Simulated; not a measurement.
# O6La2Co2, PBE +U: a self-consistent calculation at fixed positions

Program: an electronic-structure code (development build), plane waves with its own PAW datasets. The cell matches entry 1533633 of the Crystallography Open Database, at 1.037 times its volume per atom.

## Input

Lengths are in Å, energies in eV and positions fractional. Keys for the starting density, mixing and convergence are left out.

```yaml
crystal:
  lattice:
    - [2.642235, 2.74911, 3.862045]
    - [2.642235, -2.74911, 3.862045]
    - [5.426855, 0.0, 0.0]
  atoms:
    - { symbol: O, position: [0.6932, 0.3068, 0.25] }
    - { symbol: O, position: [0.3068, 0.6932, 0.75] }
    - { symbol: La, position: [0.25019, 0.74981, 0.25] }
    - { symbol: La, position: [0.74981, 0.25019, 0.75] }
    - { symbol: O, position: [0.2625, 0.1961, 0.7948] }
    - { symbol: O, position: [0.8039, 0.7375, 0.7052] }
    - { symbol: O, position: [0.7375, 0.8039, 0.2052] }
    - { symbol: O, position: [0.1961, 0.2625, 0.2948] }
    - { symbol: Co, position: [0.5, 0.0, 0.5], spin: 3.0 }
    - { symbol: Co, position: [0.0, 0.5, 0.0], spin: -3.0 }
kpoints:
  mp_grid: { grid: [4, 4, 4], shift: [0.0, 0.0, 0.0] }
magnetization:
  spin_polarized: true
scf:
  occupations: { method: fermi_dirac }
hamiltonian:
  pseudopotentials: { kind: paw }
  xc: pbe
  hubbard:
    projectors: all-electron-ortho-atomic
    sites: [{ species: Co, l: d, u_eff: 6.44 }]
    double_counting: amf
basis:
  ecutwfc: 420
```

## Result

- Free energy: -26171.2461 eV per cell, -2617.1246 eV per atom (its zero depends on the PAW datasets)
- Energy extrapolated to zero smearing: -26171.2461 eV per cell
- Valence electrons: 92
- k-points at the start of the run: 36
- Spin: collinear
- Total spin moment of the cell: about 0.0 μB

Electrons near each atom are the smooth valence density's integral over a sphere (radii in Å: O 0.95, La 1.40, Co 1.39). The spheres may overlap, only waves up to 11 Å⁻¹ are summed, and the values aren't ionic charges. The spin moments are the program's own, from other spheres that don't overlap.

| Atom | Electrons | Spin moment, μB |
|---|---|---|
| O 1 | 5.72 | 0.00 |
| O 2 | 5.72 | 0.00 |
| La 3 | 8.16 | 0.00 |
| La 4 | 8.16 | 0.00 |
| O 5 | 5.72 | -0.01 |
| O 6 | 5.72 | -0.02 |
| O 7 | 5.72 | -0.01 |
| O 8 | 5.72 | -0.02 |
| Co 9 | 17.38 | 0.02 |
| Co 10 | 17.38 | 0.03 |

Long-wave Fourier components of the smooth valence density, as the integral over the cell of the density times exp(-iG·r), in electrons:

| h k l | d, Å | Re | Im |
|---|---|---|---|
| 0 1 0 | 4.479 | -1.05 | 0.00 |
| 1 0 0 | 4.479 | -1.05 | 0.00 |
| 1 1 0 | 3.862 | -25.5 | 0.00 |
| 0 1 1 | 3.862 | -24.9 | 0.00 |
| 1 0 1 | 3.862 | 24.9 | 0.00 |
| 1 -1 0 | 2.749 | -21.2 | 0.00 |
| 0 1 -1 | 2.749 | -21.0 | 0.00 |
| 1 0 -1 | 2.749 | 21.0 | 0.00 |
| 1 2 1 | 2.713 | 22.5 | 0.00 |
| 2 1 1 | 2.713 | -22.5 | 0.00 |
| 1 1 2 | 2.713 | -22.4 | 0.00 |
| 1 -1 1 | 2.343 | 0.96 | 0.00 |
| 1 -1 -1 | 2.343 | -0.95 | 0.00 |
| 0 2 1 | 2.332 | 10.8 | 0.00 |

This state isn't known to be the ground state.
